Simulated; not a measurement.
# GdO3Ti, r2SCAN with spin-orbit coupling: a self-consistent calculation at fixed positions

Program: an electronic-structure code (development build), plane waves with its own PAW datasets. The cell is a known structure type with other elements put in, at an estimated volume. It was generated, and needn't be a real material.

## Input

Lengths are in Å, energies in eV and positions fractional. Keys for the starting density, mixing and convergence are left out.

```yaml
crystal:
  lattice:
    - [3.834939, 0.0, 0.0]
    - [0.0, 3.834939, 0.0]
    - [0.0, 0.0, 3.834939]
  atoms:
    - { symbol: Gd, position: [0.0, 0.0, 0.0], spin: 7, spin_axis: [1.0, 0.0, 0.0] }
    - { symbol: O, position: [0.5, 0.5, 0.0] }
    - { symbol: O, position: [0.0, 0.5, 0.5] }
    - { symbol: O, position: [0.5, 0.0, 0.5] }
    - { symbol: Ti, position: [0.5, 0.5, 0.5], spin: 1, spin_axis: [1.0, 0.0, 0.0] }
kpoints:
  mp_grid: { grid: [5, 5, 5], shift: [0.5, 0.5, 0.5] }
magnetization:
  noncollinear: true
  spin_orbit: true
scf:
  occupations: { method: gaussian, width: 0.0473 }
hamiltonian:
  pseudopotentials: { kind: paw_fr }
  xc: r2scan
basis:
  ecutwfc: 500
```

## Result

- Free energy: -13545.3411 eV per cell, -2709.0682 eV per atom (its zero depends on the PAW datasets)
- Energy extrapolated to zero smearing: -13545.3388 eV per cell
- Valence electrons: 48
- k-points at the start of the run: 18
- Spin: spinor wavefunctions
- Total spin moment of the cell: about (6.8, 0.0, 0.0) μB

Electrons near each atom are the smooth valence density's integral over a sphere (radii in Å: Gd 1.40, O 0.95, Ti 1.40). The spheres may overlap, only waves up to 11 Å⁻¹ are summed, and the values aren't ionic charges. The spin moments are the program's own, under a smooth weight round each atom that overlaps its neighbours', so an atom can show some of a neighbour's spin and they needn't add up to the total.

| Atom | Electrons | Spin moment (x, y, z), μB |
|---|---|---|
| Gd 1 | 15.57 | 6.52, 0.00, 0.00 |
| O 2 | 5.82 | 0.01, 0.00, 0.00 |
| O 3 | 5.82 | 0.01, 0.00, 0.00 |
| O 4 | 5.82 | 0.01, 0.00, 0.00 |
| Ti 5 | 12.57 | -0.03, 0.00, 0.00 |

Long-wave Fourier components of the smooth valence density, as the integral over the cell of the density times exp(-iG·r), in electrons:

| h k l | d, Å | Re | Im |
|---|---|---|---|
| 0 0 1 | 3.835 | -1.27 | 0.00 |
| 0 1 0 | 3.835 | -1.27 | 0.00 |
| 1 0 0 | 3.835 | -1.27 | 0.00 |
| 0 1 1 | 2.712 | 12.0 | 0.00 |
| 0 1 -1 | 2.712 | 12.0 | 0.00 |
| 1 0 1 | 2.712 | 12.0 | 0.00 |
| 1 0 -1 | 2.712 | 12.0 | 0.00 |
| 1 1 0 | 2.712 | 12.0 | 0.00 |
| 1 -1 0 | 2.712 | 12.0 | 0.00 |
| 1 1 1 | 2.214 | 12.6 | 0.00 |
| 1 1 -1 | 2.214 | 12.6 | 0.00 |
| 1 -1 1 | 2.214 | 12.6 | 0.00 |
| 1 -1 -1 | 2.214 | 12.6 | 0.00 |
| 0 0 2 | 1.917 | 19.3 | 0.00 |

This state isn't known to be the ground state.
